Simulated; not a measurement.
# Sb2F6, PBE: a self-consistent calculation at fixed positions

Program: an electronic-structure code (development build), plane waves with its own PAW datasets. The cell is strained, with displaced atoms. It was generated, and needn't be a real material.

## Input

Lengths are in Å, energies in eV and positions fractional. Keys for the starting density, mixing and convergence are left out.

```yaml
crystal:
  lattice:
    - [2.474798, 3.662498, -0.034195]
    - [2.372454, -3.594588, 0.017041]
    - [0.025159, 0.049863, -7.04749]
  atoms:
    - { symbol: Sb, position: [0.201151, 0.742729, 0.739101] }
    - { symbol: Sb, position: [0.799041, 0.203108, 0.243968] }
    - { symbol: F, position: [0.580341, 0.713485, 0.746109] }
    - { symbol: F, position: [0.703368, 0.602405, 0.253052] }
    - { symbol: F, position: [0.038517, 0.418773, 0.922933] }
    - { symbol: F, position: [0.013095, 0.41707, 0.577262] }
    - { symbol: F, position: [0.438466, 0.016285, 0.053434] }
    - { symbol: F, position: [0.436033, 0.028304, 0.425371] }
kpoints:
  mp_grid: { grid: [5, 5, 3], shift: [0.5, 0.5, 0.5] }
magnetization:
  spin_polarized: false
scf:
  occupations: { method: fermi_dirac }
  lower_state_search: "off"
hamiltonian:
  pseudopotentials: { kind: paw }
  xc: pbe
basis:
  ecutwfc: 420
```

## Result

- Free energy: -17819.0291 eV per cell, -2227.3786 eV per atom (its zero depends on the PAW datasets)
- Energy extrapolated to zero smearing: -17819.0291 eV per cell
- Valence electrons: 72
- k-points at the start of the run: 38
- Spin: not polarised

Electrons near each atom are the smooth valence density's integral over a sphere (radii in Å: Sb 1.40, F 0.96). The spheres may overlap, only waves up to 11 Å⁻¹ are summed, and the values aren't ionic charges.

| Atom | Electrons |
|---|---|
| Sb 1 | 14.54 |
| Sb 2 | 13.26 |
| F 3 | 6.87 |
| F 4 | 6.75 |
| F 5 | 6.81 |
| F 6 | 6.86 |
| F 7 | 6.71 |
| F 8 | 6.74 |

Long-wave Fourier components of the smooth valence density, as the integral over the cell of the density times exp(-iG·r), in electrons:

| h k l | d, Å | Re | Im |
|---|---|---|---|
| 0 0 1 | 7.047 | -0.30 | 1.04 |
| 1 0 0 | 4.083 | 0.09 | 1.97 |
| 0 1 0 | 3.978 | -2.04 | 2.29 |
| 1 -1 0 | 3.627 | -28.3 | 5.21 |
| 1 0 1 | 3.554 | 20.2 | 6.10 |
| 0 0 2 | 3.523 | -16.6 | -1.06 |
| 1 0 -1 | 3.512 | -20.8 | -6.19 |
| 0 1 -1 | 3.467 | 19.7 | 8.17 |
| 0 1 1 | 3.461 | -18.5 | -9.79 |
| 1 -1 1 | 3.244 | -5.21 | -1.22 |
| 1 -1 -1 | 3.207 | 5.40 | 3.59 |
| 1 0 2 | 2.686 | 0.64 | -12.3 |
| 1 0 -2 | 2.650 | -0.40 | -9.52 |
| 0 1 -2 | 2.640 | 3.94 | -12.7 |

This state isn't known to be the ground state.
